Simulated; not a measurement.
# K2OsCl6, a composed functional: a self-consistent calculation at fixed positions

Program: an electronic-structure code (development build), plane waves with its own PAW datasets. The cell is a known structure type with other elements put in, at an estimated volume. It was generated, and needn't be a real material.

## Input

Lengths are in Å, energies in eV and positions fractional. Keys for the starting density, mixing and convergence are left out.

```yaml
crystal:
  lattice:
    - [0.0, 4.954695, 4.954695]
    - [4.954695, 0.0, 4.954695]
    - [4.954695, 4.954695, 0.0]
  atoms:
    - { symbol: K, position: [0.25, 0.25, 0.25] }
    - { symbol: K, position: [0.75, 0.75, 0.75] }
    - { symbol: Os, position: [0.0, 0.0, 0.0] }
    - { symbol: Cl, position: [0.756, 0.244, 0.244] }
    - { symbol: Cl, position: [0.244, 0.756, 0.244] }
    - { symbol: Cl, position: [0.244, 0.756, 0.756] }
    - { symbol: Cl, position: [0.756, 0.244, 0.756] }
    - { symbol: Cl, position: [0.244, 0.244, 0.756] }
    - { symbol: Cl, position: [0.756, 0.756, 0.244] }
kpoints:
  mp_grid: { grid: [3, 3, 3], shift: [0.0, 0.0, 0.0] }
magnetization:
  spin_polarized: false
scf:
  occupations: { method: fermi_dirac }
  lower_state_search: "off"
hamiltonian:
  pseudopotentials: { kind: paw }
  xc: { exchange: { slater: 0.45, rpw86: 0.55 }, correlation: vwn5 }
basis:
  ecutwfc: 420
```

## Result

- Free energy: -20940.8004 eV per cell, -2326.7556 eV per atom (its zero depends on the PAW datasets)
- Energy extrapolated to zero smearing: -20940.6547 eV per cell
- Valence electrons: 76
- k-points at the start of the run: 4
- Spin: not polarised

Electrons near each atom are the smooth valence density's integral over a sphere (radii in Å: K 1.40, Os 1.40, Cl 1.28). The spheres may overlap, only waves up to 11 Å⁻¹ are summed, and the values aren't ionic charges.

| Atom | Electrons |
|---|---|
| K 1 | 7.78 |
| K 2 | 7.78 |
| Os 3 | 14.59 |
| Cl 4 | 6.20 |
| Cl 5 | 6.20 |
| Cl 6 | 6.20 |
| Cl 7 | 6.20 |
| Cl 8 | 6.20 |
| Cl 9 | 6.20 |

Long-wave Fourier components of the smooth valence density, as its integral over the cell times exp(-iG·r), in electrons:

| h k l | d, Å | Re | Im |
|---|---|---|---|
| 0 1 0 | 5.721 | 14.6 | 0.00 |
| 1 0 0 | 5.721 | 14.6 | 0.00 |
| 1 1 1 | 5.721 | 14.6 | 0.00 |
| 0 0 1 | 5.721 | 14.6 | 0.00 |
| 0 1 1 | 4.955 | 9.72 | 0.00 |
| 1 0 1 | 4.955 | 9.72 | 0.00 |
| 1 1 0 | 4.955 | 9.72 | 0.00 |
| 1 -1 0 | 3.503 | 13.1 | 0.00 |
| 1 2 1 | 3.503 | 13.1 | 0.00 |
| 2 1 1 | 3.503 | 13.1 | 0.00 |
| 0 1 -1 | 3.503 | 13.1 | 0.00 |
| 1 0 -1 | 3.503 | 13.1 | 0.00 |
| 1 1 2 | 3.503 | 13.1 | 0.00 |
| 0 2 1 | 2.988 | 8.67 | 0.00 |

This state isn't known to be the ground state.
